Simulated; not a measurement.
# YC2, r2SCAN: a self-consistent calculation at fixed positions

Program: an electronic-structure code (development build), plane waves with its own PAW datasets. The cell matches entry 1532420 of the Crystallography Open Database, at 1.014 times its volume per atom.

## Input

Lengths are in Å, energies in eV and positions fractional. Keys for the starting density, mixing and convergence are left out.

```yaml
crystal:
  lattice:
    - [-1.84717782, 1.84717782, 3.10861978]
    - [1.84717782, -1.84717782, 3.10861978]
    - [1.84717782, 1.84717782, -3.10861978]
  atoms:
    - { symbol: "Y", position: [0.0, 0.0, 0.0] }
    - { symbol: C, position: [0.3951, 0.3951, 0.0] }
    - { symbol: C, position: [0.6049, 0.6049, 0.0] }
kpoints:
  mp_grid: { grid: [6, 6, 7], shift: [0.5, 0.5, 0.5] }
magnetization:
  spin_polarized: false
scf:
  occupations: { method: fermi_dirac, width: 0.0343 }
  lower_state_search: "off"
hamiltonian:
  pseudopotentials: { kind: paw }
  xc: r2scan
basis:
  ecutwfc: 500
```

## Result

- Free energy: -4364.1649 eV per cell, -1454.7216 eV per atom (its zero depends on the PAW datasets)
- Energy extrapolated to zero smearing: -4364.1633 eV per cell
- Valence electrons: 19
- k-points at the start of the run: 75
- Spin: not polarised

Electrons near each atom are the smooth valence density's integral over a sphere (radii in Å: Y 1.40, C 1.06). The spheres may overlap, only waves up to 11 Å⁻¹ are summed, and the values aren't ionic charges.

| Atom | Electrons |
|---|---|
| Y 1 | 8.87 |
| C 2 | 4.23 |
| C 3 | 4.23 |

Long-wave Fourier components of the smooth valence density, as its integral over the cell times exp(-iG·r), in electrons:

| h k l | d, Å | Re | Im |
|---|---|---|---|
| 0 1 0 | 3.176 | 1.61 | 0.00 |
| 0 1 -1 | 3.176 | 1.61 | 0.00 |
| 1 0 0 | 3.176 | 1.61 | 0.00 |
| 1 0 -1 | 3.176 | 1.61 | 0.00 |
| 1 1 -1 | 3.109 | 6.38 | 0.00 |
| 0 0 1 | 2.612 | 8.56 | 0.00 |
| 1 -1 0 | 2.612 | 8.54 | 0.00 |
| 0 2 -1 | 2.000 | 3.44 | 0.00 |
| 1 1 0 | 2.000 | 3.43 | 0.00 |
| 1 1 -2 | 2.000 | 3.43 | 0.00 |
| 2 0 -1 | 2.000 | 3.44 | 0.00 |
| 1 -1 -1 | 1.847 | 4.39 | 0.00 |
| 1 -1 1 | 1.847 | 4.39 | 0.00 |
| 1 2 -2 | 1.807 | 2.87 | 0.00 |

This state isn't known to be the ground state.
